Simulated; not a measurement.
# Ir5Ti5, RPBE: a self-consistent calculation at fixed positions

Program: an electronic-structure code (development build), plane waves with its own PAW datasets. The cell is a slab in vacuum. It was generated, and needn't be a real material.

## Input

Lengths are in Å, energies in eV and positions fractional. Keys for the starting density, mixing and convergence are left out.

```yaml
crystal:
  lattice:
    - [2.998858, 0.0, 0.0]
    - [-0.003793, 3.512177, 0.0]
    - [0.0, 0.0, 30.38737351]
  atoms:
    - { symbol: Ir, position: [0.99726, 0.992566, 0.32762068], spin: 1.0 }
    - { symbol: Ir, position: [0.014213, 0.004813, 0.4257926], spin: 1.0 }
    - { symbol: Ir, position: [0.016181, 0.000288, 0.52353686], spin: 1.0 }
    - { symbol: Ir, position: [0.00245, 0.007431, 0.6204999], spin: 1.0 }
    - { symbol: Ir, position: [0.991808, 0.016705, 0.72027856], spin: 1.0 }
    - { symbol: Ti, position: [0.498978, 0.486722, 0.27972144], spin: 1.0 }
    - { symbol: Ti, position: [0.49112, 0.495869, 0.37562541], spin: 1.0 }
    - { symbol: Ti, position: [0.490102, 0.497642, 0.47362659], spin: 1.0 }
    - { symbol: Ti, position: [0.501379, 0.512849, 0.57344954], spin: 1.0 }
    - { symbol: Ti, position: [0.492531, 0.502152, 0.67036909], spin: 1.0 }
kpoints:
  mp_grid: { grid: [6, 5, 1], shift: [0.0, 0.5, 0.0] }
magnetization:
  spin_polarized: true
scf:
  occupations: { method: methfessel_paxton, width: 0.0184 }
hamiltonian:
  pseudopotentials: { kind: paw }
  xc: rpbe
efield:
  axis: 3
  dipole_correction: true
basis:
  ecutwfc: 420
```

## Result

- Free energy: -72268.6735 eV per cell, -7226.8673 eV per atom (its zero depends on the PAW datasets)
- Energy extrapolated to zero smearing: -72268.6736 eV per cell
- Valence electrons: 145
- k-points at the start of the run: 16
- Spin: collinear
- Total spin moment of the cell: about 0.1 μB

Electrons near each atom are the smooth valence density's integral over a sphere (radii in Å: Ir 1.40, Ti 1.40). The spheres may overlap, only waves up to 11 Å⁻¹ are summed, and the values aren't ionic charges. The spin moments are the program's own, from other spheres that don't overlap.

| Atom | Electrons | Spin moment, μB |
|---|---|---|
| Ir 1 | 16.01 | -0.04 |
| Ir 2 | 16.01 | -0.01 |
| Ir 3 | 15.99 | -0.03 |
| Ir 4 | 16.02 | -0.04 |
| Ir 5 | 15.70 | -0.09 |
| Ti 6 | 10.77 | 0.73 |
| Ti 7 | 11.05 | -0.14 |
| Ti 8 | 11.05 | -0.12 |
| Ti 9 | 11.07 | -0.19 |
| Ti 10 | 10.95 | -0.09 |

Long-wave Fourier components of the smooth valence density, as the integral over the cell of the density times exp(-iG·r), in electrons:

| h k l | d, Å | Re | Im |
|---|---|---|---|
| 0 0 1 | 30.387 | -94.0 | 1.87 |
| 0 0 2 | 15.194 | 2.97 | 0.23 |
| 0 0 3 | 10.129 | 30.9 | -2.16 |
| 0 0 4 | 7.597 | -3.28 | -0.57 |
| 0 0 5 | 6.077 | -17.6 | 3.24 |
| 0 0 6 | 5.065 | 2.44 | 0.39 |
| 0 0 7 | 4.341 | 13.1 | -5.60 |
| 0 0 8 | 3.798 | -3.42 | 2.64 |
| 0 1 0 | 3.512 | 16.2 | -1.80 |
| 0 1 1 | 3.489 | -9.92 | 10.0 |
| 0 1 -1 | 3.489 | -11.2 | -9.12 |
| 0 1 2 | 3.422 | 0.57 | 0.64 |
| 0 1 -2 | 3.422 | 0.60 | 2.13 |
| 0 0 9 | 3.376 | -9.79 | 7.42 |

This state isn't known to be the ground state.
